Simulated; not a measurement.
# Pb4Fe3O8Br, LDA: a self-consistent calculation at fixed positions

Program: an electronic-structure code (development build), plane waves with its own PAW datasets. The cell is a known structure type with other elements put in, at an estimated volume. It was generated, and needn't be a real material.

## Input

Lengths are in Å, energies in eV and positions fractional. Keys for the starting density, mixing and convergence are left out.

```yaml
crystal:
  lattice:
    - [3.917217, 0.0, 0.0]
    - [0.0, 3.917217, 0.0]
    - [0.0, 0.0, 15.29913]
  atoms:
    - { symbol: Pb, position: [0.0, 0.0, 0.0] }
    - { symbol: Pb, position: [0.0, 0.0, 0.237] }
    - { symbol: Pb, position: [0.0, 0.0, 0.501] }
    - { symbol: Pb, position: [0.0, 0.0, 0.745] }
    - { symbol: Fe, position: [0.5, 0.5, 0.363] }
    - { symbol: Fe, position: [0.5, 0.5, 0.619] }
    - { symbol: Fe, position: [0.5, 0.5, 0.87] }
    - { symbol: O, position: [0.5, 0.0, 0.339] }
    - { symbol: O, position: [0.0, 0.5, 0.339] }
    - { symbol: O, position: [0.5, 0.5, 0.478] }
    - { symbol: O, position: [0.5, 0.0, 0.607] }
    - { symbol: O, position: [0.0, 0.5, 0.607] }
    - { symbol: O, position: [0.5, 0.5, 0.747] }
    - { symbol: O, position: [0.5, 0.0, 0.915] }
    - { symbol: O, position: [0.0, 0.5, 0.915] }
    - { symbol: Br, position: [0.5, 0.5, 0.121] }
kpoints:
  mp_grid: { grid: [5, 5, 2], shift: [0.0, 0.0, 0.5] }
magnetization:
  spin_polarized: false
scf:
  occupations: { method: fermi_dirac }
  lower_state_search: "off"
hamiltonian:
  pseudopotentials: { kind: paw }
  xc: lda
basis:
  ecutwfc: 420
```

## Result

- Free energy: -66799.7228 eV per cell, -4174.9827 eV per atom (its zero depends on the PAW datasets)
- Energy extrapolated to zero smearing: -66799.4169 eV per cell
- Valence electrons: 159
- k-points at the start of the run: 6
- Spin: not polarised

Electrons near each atom are the smooth valence density's integral over a sphere (radii in Å: Pb 1.40, Fe 1.40, O 0.95, Br 1.40). The spheres may overlap, only waves up to 11 Å⁻¹ are summed, and the values aren't ionic charges.

| Atom | Electrons |
|---|---|
| Pb 1 | 11.98 |
| Pb 2 | 11.87 |
| Pb 3 | 11.81 |
| Pb 4 | 11.73 |
| Fe 5 | 16.46 |
| Fe 6 | 16.32 |
| Fe 7 | 15.92 |
| O 8 | 5.56 |
| O 9 | 5.56 |
| O 10 | 5.58 |
| O 11 | 5.59 |
| O 12 | 5.59 |
| O 13 | 5.57 |
| O 14 | 5.56 |
| O 15 | 5.56 |
| Br 16 | 6.07 |

Long-wave Fourier components of the smooth valence density, as its integral over the cell times exp(-iG·r), in electrons:

| h k l | d, Å | Re | Im |
|---|---|---|---|
| 0 0 1 | 15.299 | -16.8 | 14.2 |
| 0 0 2 | 7.650 | 1.43 | 16.4 |
| 0 0 3 | 5.100 | 15.3 | 20.3 |
| 0 1 0 | 3.917 | -15.4 | 0.00 |
| 1 0 0 | 3.917 | -15.4 | 0.00 |
| 0 0 4 | 3.825 | -16.8 | -4.61 |
| 0 1 1 | 3.795 | 11.5 | -9.83 |
| 0 1 -1 | 3.795 | 11.5 | 9.83 |
| 1 0 1 | 3.795 | 11.5 | -9.83 |
| 1 0 -1 | 3.795 | 11.5 | 9.83 |
| 0 1 2 | 3.487 | 1.88 | -11.6 |
| 0 1 -2 | 3.487 | 1.88 | 11.6 |
| 1 0 2 | 3.487 | 1.88 | -11.6 |
| 1 0 -2 | 3.487 | 1.88 | 11.6 |

This state isn't known to be the ground state.
